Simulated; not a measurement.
# Hg3Sr3O6, BLYP with spin-orbit coupling: a self-consistent calculation at fixed positions

Program: an electronic-structure code (development build), plane waves with its own PAW datasets. The cell matches entry 2002576 of the Crystallography Open Database, at 1.022 times its volume per atom. It carries a charge of +2 e.

## Input

Lengths are in Å, energies in eV and positions fractional. Keys for the starting density, mixing and convergence are left out.

```yaml
crystal:
  lattice:
    - [3.861431, 0.0, 0.0]
    - [-1.930715, 3.344102, 0.0]
    - [0.0, 0.0, 19.130845]
  atoms:
    - { symbol: Hg, position: [0.375, 0.0, 0.6667] }
    - { symbol: Hg, position: [0.0, 0.375, 0.33337] }
    - { symbol: Hg, position: [0.625, 0.625, 3.0e-05] }
    - { symbol: Sr, position: [0.371, 0.0, 0.1667] }
    - { symbol: Sr, position: [0.0, 0.371, 0.83337] }
    - { symbol: Sr, position: [0.629, 0.629, 0.50003] }
    - { symbol: O, position: [0.631, 0.628, 0.103] }
    - { symbol: O, position: [0.372, 0.003, 0.76967] }
    - { symbol: O, position: [0.997, 0.369, 0.43633] }
    - { symbol: O, position: [0.628, 0.631, 0.897] }
    - { symbol: O, position: [0.003, 0.372, 0.23033] }
    - { symbol: O, position: [0.369, 0.997, 0.56367] }
kpoints:
  mp_grid: { grid: [5, 5, 1], shift: [0.0, 0.0, 0.0] }
magnetization:
  noncollinear: true
  spin_orbit: true
scf:
  occupations: { method: fermi_dirac }
hamiltonian:
  pseudopotentials: { kind: paw_fr }
  xc: blyp
total_charge: 2
basis:
  ecutwfc: 420
```

## Result

- Free energy: -55753.6753 eV per cell, -4646.1396 eV per atom (its zero depends on the PAW datasets)
- Energy extrapolated to zero smearing: -55753.4774 eV per cell
- Valence electrons: 124
- k-points at the start of the run: 5
- Spin: spinor wavefunctions, with every site's spin moment under 0.01 μB

Electrons near each atom are the smooth valence density's integral over a sphere (radii in Å: Hg 1.40, Sr 1.40, O 0.95). The spheres may overlap, only waves up to 11 Å⁻¹ are summed, and the values aren't ionic charges.

| Atom | Electrons |
|---|---|
| Hg 1 | 18.71 |
| Hg 2 | 18.71 |
| Hg 3 | 18.71 |
| Sr 4 | 8.06 |
| Sr 5 | 8.06 |
| Sr 6 | 8.06 |
| O 7 | 5.57 |
| O 8 | 5.57 |
| O 9 | 5.57 |
| O 10 | 5.57 |
| O 11 | 5.57 |
| O 12 | 5.57 |

Long-wave Fourier components of the smooth valence density, as the integral over the cell of the density times exp(-iG·r), in electrons:

| h k l | d, Å | Re | Im |
|---|---|---|---|
| 0 0 3 | 6.377 | 16.4 | -0.02 |
| 0 1 0 | 3.344 | -11.1 | 0.00 |
| 1 0 0 | 3.344 | -11.1 | 0.00 |
| 1 -1 0 | 3.344 | -11.1 | 0.00 |
| 0 1 1 | 3.294 | -23.0 | 39.9 |
| 0 1 -1 | 3.294 | -3.79 | -6.56 |
| 1 0 1 | 3.294 | -3.79 | -6.56 |
| 1 0 -1 | 3.294 | -23.0 | 39.8 |
| 1 -1 1 | 3.294 | 46.0 | 0.00 |
| 1 -1 -1 | 3.294 | 7.58 | 0.00 |
| 0 0 6 | 3.188 | 33.6 | -0.07 |
| 0 1 2 | 3.157 | -4.61 | -7.98 |
| 0 1 -2 | 3.157 | -29.9 | 51.8 |
| 1 0 2 | 3.157 | -29.9 | 51.8 |

A later search on this cell and these settings reached a lower state, so the state above isn't the ground state.
